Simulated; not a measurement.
# Ba2Fe2P2F2, r2SCAN: a self-consistent calculation at fixed positions

Program: an electronic-structure code (development build), plane waves with its own PAW datasets. The cell is a known structure type with other elements put in, at an estimated volume. It was generated, and needn't be a real material.

## Input

Lengths are in Å, energies in eV and positions fractional. Keys for the starting density, mixing and convergence are left out.

```yaml
crystal:
  lattice:
    - [4.12994456, 0.0, 0.0]
    - [0.0, 4.12994456, 0.0]
    - [0.0, 0.0, 9.39736872]
  atoms:
    - { symbol: Ba, position: [0.25, 0.25, 0.33177] }
    - { symbol: Ba, position: [0.75, 0.75, 0.66823] }
    - { symbol: Fe, position: [0.25, 0.75, 0.0], spin: 4.0 }
    - { symbol: Fe, position: [0.75, 0.25, 0.0], spin: -4.0 }
    - { symbol: P, position: [0.75, 0.75, 0.1491] }
    - { symbol: P, position: [0.25, 0.25, 0.8509] }
    - { symbol: F, position: [0.25, 0.75, 0.5] }
    - { symbol: F, position: [0.75, 0.25, 0.5] }
kpoints:
  mp_grid: { grid: [4, 4, 2], shift: [0.0, 0.0, 0.0] }
magnetization:
  spin_polarized: true
scf:
  occupations: { method: fermi_dirac }
hamiltonian:
  pseudopotentials: { kind: paw }
  xc: r2scan
basis:
  ecutwfc: 500
```

## Result

- Free energy: -24048.4672 eV per cell, -3006.0584 eV per atom (its zero depends on the PAW datasets)
- Energy extrapolated to zero smearing: -24048.4338 eV per cell
- Valence electrons: 76
- k-points at the start of the run: 20 (the crystal's symmetry wasn't imposed)
- Spin: collinear
- Total spin moment of the cell: about 0.1 μB

Electrons near each atom are the smooth valence density's integral over a sphere (radii in Å: Ba 1.40, Fe 1.40, P 1.39, F 0.96). The spheres may overlap, only waves up to 11 Å⁻¹ are summed, and the values aren't ionic charges. The spin moments are the program's own, from other spheres that don't overlap.

| Atom | Electrons | Spin moment, μB |
|---|---|---|
| Ba 1 | 7.38 | 0.00 |
| Ba 2 | 7.38 | 0.00 |
| Fe 3 | 15.35 | 3.04 |
| Fe 4 | 15.37 | -2.96 |
| P 5 | 4.60 | 0.03 |
| P 6 | 4.60 | 0.03 |
| F 7 | 6.75 | 0.00 |
| F 8 | 6.75 | 0.00 |

Long-wave Fourier components of the smooth valence density, as its integral over the cell times exp(-iG·r), in electrons:

| h k l | d, Å | Re | Im |
|---|---|---|---|
| 0 0 1 | 9.397 | 13.8 | 0.00 |
| 0 0 2 | 4.699 | 31.9 | 0.00 |
| 0 1 0 | 4.130 | 0.00 | -0.03 |
| 1 0 0 | 4.130 | 0.00 | 0.03 |
| 0 1 1 | 3.781 | -4.08 | -0.02 |
| 0 1 -1 | 3.781 | 4.08 | -0.02 |
| 1 0 1 | 3.781 | -4.08 | 0.02 |
| 1 0 -1 | 3.781 | 4.08 | 0.02 |
| 0 0 3 | 3.132 | 15.5 | 0.00 |
| 0 1 2 | 3.102 | 9.95 | 0.00 |
| 0 1 -2 | 3.102 | -9.95 | 0.00 |
| 1 0 2 | 3.102 | 9.95 | 0.00 |
| 1 0 -2 | 3.102 | -9.95 | 0.00 |
| 1 1 0 | 2.920 | 23.4 | 0.00 |

This state isn't known to be the ground state.
